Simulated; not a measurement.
# La2F2Br2, a composed functional: a self-consistent calculation at fixed positions

Program: an electronic-structure code (development build), plane waves with its own PAW datasets. The cell is a known structure type with other elements put in, then strained and with its atoms displaced. It was generated, and needn't be a real material.

## Input

Lengths are in Å, energies in eV and positions fractional. Keys for the starting density, mixing and convergence are left out.

```yaml
crystal:
  lattice:
    - [4.36233, 0.046435, -0.111734]
    - [0.046435, 4.493161, -0.05844]
    - [-0.186711, -0.097655, 7.229049]
  atoms:
    - { symbol: La, position: [0.903826, 0.526428, 0.156822] }
    - { symbol: La, position: [0.504096, 0.977681, 0.850334] }
    - { symbol: F, position: [0.902316, 0.965091, 0.013676] }
    - { symbol: F, position: [0.525624, 0.549371, 0.988058] }
    - { symbol: Br, position: [0.017492, 0.487513, 0.61876] }
    - { symbol: Br, position: [0.465225, 0.045091, 0.410249] }
kpoints:
  mp_grid: { grid: [3, 2, 2], shift: [0, 0, 0] }
magnetization:
  spin_polarized: false
scf:
  occupations: { method: fermi_dirac }
hamiltonian:
  pseudopotentials: { kind: paw }
  xc:
    exchange: pbe
    correlation: pbe
    exx: { coeff: 0.432, omega: 0.293 }
basis:
  ecutwfc: 420
```

## Result

The hybrid ran on the mesh above. Its free energy and density were then corrected to a 4×4×3 mesh, by adding the change that a PBE run showed between the two meshes.

- Free energy: -19711.0708 eV per cell, -3285.1785 eV per atom (its zero depends on the PAW datasets)
- Valence electrons: 50
- k-points at the start of the run: 8
- Spin: not polarised

Electrons near each atom are the smooth valence density's integral over a sphere (radii in Å: La 1.40, F 0.96, Br 1.40). The spheres may overlap, only waves up to 11 Å⁻¹ are summed, and the values aren't ionic charges.

| Atom | Electrons |
|---|---|
| La 1 | 8.35 |
| La 2 | 8.34 |
| F 3 | 6.89 |
| F 4 | 6.92 |
| Br 5 | 6.11 |
| Br 6 | 6.11 |

Long-wave Fourier components of the smooth valence density, as the integral over the cell of the density times exp(-iG·r), in electrons:

| h k l | d, Å | Re | Im |
|---|---|---|---|
| 0 0 1 | 7.220 | 13.8 | 0.56 |
| 0 1 0 | 4.491 | 0.02 | 3.46 |
| 1 0 0 | 4.357 | -2.20 | 6.78 |
| 0 1 -1 | 3.858 | 0.37 | 2.01 |
| 1 0 -1 | 3.818 | -3.91 | 11.4 |
| 0 1 1 | 3.770 | -0.31 | 8.14 |
| 1 0 1 | 3.649 | 1.08 | 3.07 |
| 0 0 2 | 3.610 | 10.2 | -0.42 |
| 1 1 0 | 3.159 | -6.14 | -0.47 |
| 1 -1 0 | 3.097 | -2.12 | -0.16 |
| 1 1 -1 | 2.954 | 8.83 | 0.67 |
| 1 -1 -1 | 2.865 | 14.1 | 3.80 |
| 1 0 -2 | 2.852 | -4.26 | 15.3 |
| 0 1 -2 | 2.850 | 0.89 | -8.00 |

This state isn't known to be the ground state.
